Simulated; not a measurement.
# AgBaS2, a composed functional: a self-consistent calculation at fixed positions

Program: an electronic-structure code (development build), plane waves with its own PAW datasets. The cell is a known structure type with other elements put in, at an estimated volume. It was generated, and needn't be a real material.

## Input

Lengths are in Å, energies in eV and positions fractional. Keys for the starting density, mixing and convergence are left out.

```yaml
crystal:
  lattice:
    - [3.817482, 0.0, 0.0]
    - [-1.908741, 3.306037, 0.0]
    - [0.0, 0.0, 7.46045]
  atoms:
    - { symbol: Ag, position: [0.3333, 0.6667, 0.545] }
    - { symbol: Ba, position: [0.0, 0.0, 0.0] }
    - { symbol: S, position: [0.3333, 0.6667, 0.186] }
    - { symbol: S, position: [0.6667, 0.3333, 0.814] }
kpoints:
  mp_grid: { grid: [5, 5, 3], shift: [0.0, 0.0, 0.5] }
magnetization:
  spin_polarized: false
scf:
  occupations: { method: fermi_dirac }
  lower_state_search: "off"
hamiltonian:
  pseudopotentials: { kind: paw }
  xc: { exchange: { rpbe: 0.17, rpw86: 0.83 }, correlation: lda }
basis:
  ecutwfc: 420
```

## Result

- Free energy: -15606.0429 eV per cell, -3901.5107 eV per atom (its zero depends on the PAW datasets)
- Energy extrapolated to zero smearing: -15605.9708 eV per cell
- Valence electrons: 41
- k-points at the start of the run: 24
- Spin: not polarised

Electrons near each atom are the smooth valence density's integral over a sphere (radii in Å: Ag 1.40, Ba 1.40, S 1.32). The spheres may overlap, only waves up to 11 Å⁻¹ are summed, and the values aren't ionic charges.

| Atom | Electrons |
|---|---|
| Ag 1 | 17.80 |
| Ba 2 | 7.87 |
| S 3 | 5.53 |
| S 4 | 5.54 |

Long-wave Fourier components of the smooth valence density, as its integral over the cell times exp(-iG·r), in electrons:

| h k l | d, Å | Re | Im |
|---|---|---|---|
| 0 0 1 | 7.460 | -4.55 | 4.88 |
| 0 0 2 | 3.730 | 12.0 | -7.71 |
| 1 0 0 | 3.306 | -5.78 | -11.7 |
| 0 1 0 | 3.306 | -5.78 | 11.7 |
| 1 -1 0 | 3.306 | -5.79 | 11.7 |
| 1 0 1 | 3.023 | 7.27 | 8.81 |
| 1 0 -1 | 3.023 | 9.88 | 12.3 |
| 0 1 1 | 3.023 | 9.88 | -12.3 |
| 0 1 -1 | 3.023 | 7.27 | -8.81 |
| 1 -1 1 | 3.023 | 9.89 | -12.3 |
| 1 -1 -1 | 3.023 | 7.28 | -8.81 |
| 0 0 3 | 2.487 | -8.34 | 8.13 |
| 1 0 2 | 2.474 | -8.42 | -5.01 |
| 1 0 -2 | 2.474 | 6.33 | -10.8 |

This state isn't known to be the ground state.
